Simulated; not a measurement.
# O2LiCu, r2SCAN: a self-consistent calculation at fixed positions

Program: an electronic-structure code (development build), plane waves with its own PAW datasets. The cell is a known structure type with other elements put in, at an estimated volume. It was generated, and needn't be a real material.

## Input

Lengths are in Å, energies in eV and positions fractional. Keys for the starting density, mixing and convergence are left out.

```yaml
crystal:
  lattice:
    - [2.91960656, 0.0, 0.0]
    - [-1.45980278, 2.52845419, 0.0]
    - [0.0, -1.68563246, 4.84122322]
  atoms:
    - { symbol: O, position: [0.2416, 0.4832, 0.7248] }
    - { symbol: O, position: [0.7584, 0.5168, 0.2752] }
    - { symbol: Li, position: [0.0, 0.0, 0.0] }
    - { symbol: Cu, position: [0.5, 0.0, 0.5] }
kpoints:
  mp_grid: { grid: [7, 7, 4], shift: [0.0, 0.5, 0.5] }
magnetization:
  spin_polarized: false
scf:
  occupations: { method: gaussian, width: 0.0584 }
  lower_state_search: "off"
hamiltonian:
  pseudopotentials: { kind: paw }
  xc: r2scan
basis:
  ecutwfc: 500
```

## Result

- Free energy: -7972.7267 eV per cell, -1993.1817 eV per atom (its zero depends on the PAW datasets)
- Energy extrapolated to zero smearing: -7972.7236 eV per cell
- Valence electrons: 34
- k-points at the start of the run: 56
- Spin: not polarised

Electrons near each atom are the smooth valence density's integral over a sphere (radii in Å: O 0.95, Li 1.40, Cu 1.40). The spheres may overlap, only waves up to 11 Å⁻¹ are summed, and the values aren't ionic charges.

| Atom | Electrons |
|---|---|
| O 1 | 5.64 |
| O 2 | 5.64 |
| Li 3 | 3.22 |
| Cu 4 | 19.19 |

Long-wave Fourier components of the smooth valence density, as its integral over the cell times exp(-iG·r), in electrons:

| h k l | d, Å | Re | Im |
|---|---|---|---|
| 0 0 1 | 4.841 | -16.1 | 0.00 |
| 0 1 -1 | 2.491 | -11.0 | 0.00 |
| 1 -1 0 | 2.491 | -11.0 | 0.00 |
| 1 0 0 | 2.491 | -11.0 | 0.00 |
| 0 0 2 | 2.421 | 7.46 | 0.00 |
| 0 1 0 | 2.388 | 7.06 | 0.00 |
| 1 0 -1 | 2.388 | 7.06 | 0.00 |
| 1 -1 1 | 2.388 | 7.06 | 0.00 |
| 0 1 -2 | 2.075 | 19.4 | 0.00 |
| 1 0 1 | 2.075 | 19.4 | 0.00 |
| 1 -1 -1 | 2.075 | 19.4 | 0.00 |
| 0 1 1 | 1.907 | -8.02 | 0.00 |
| 1 0 -2 | 1.907 | -8.02 | 0.00 |
| 1 -1 2 | 1.907 | -8.02 | 0.00 |

This state isn't known to be the ground state.
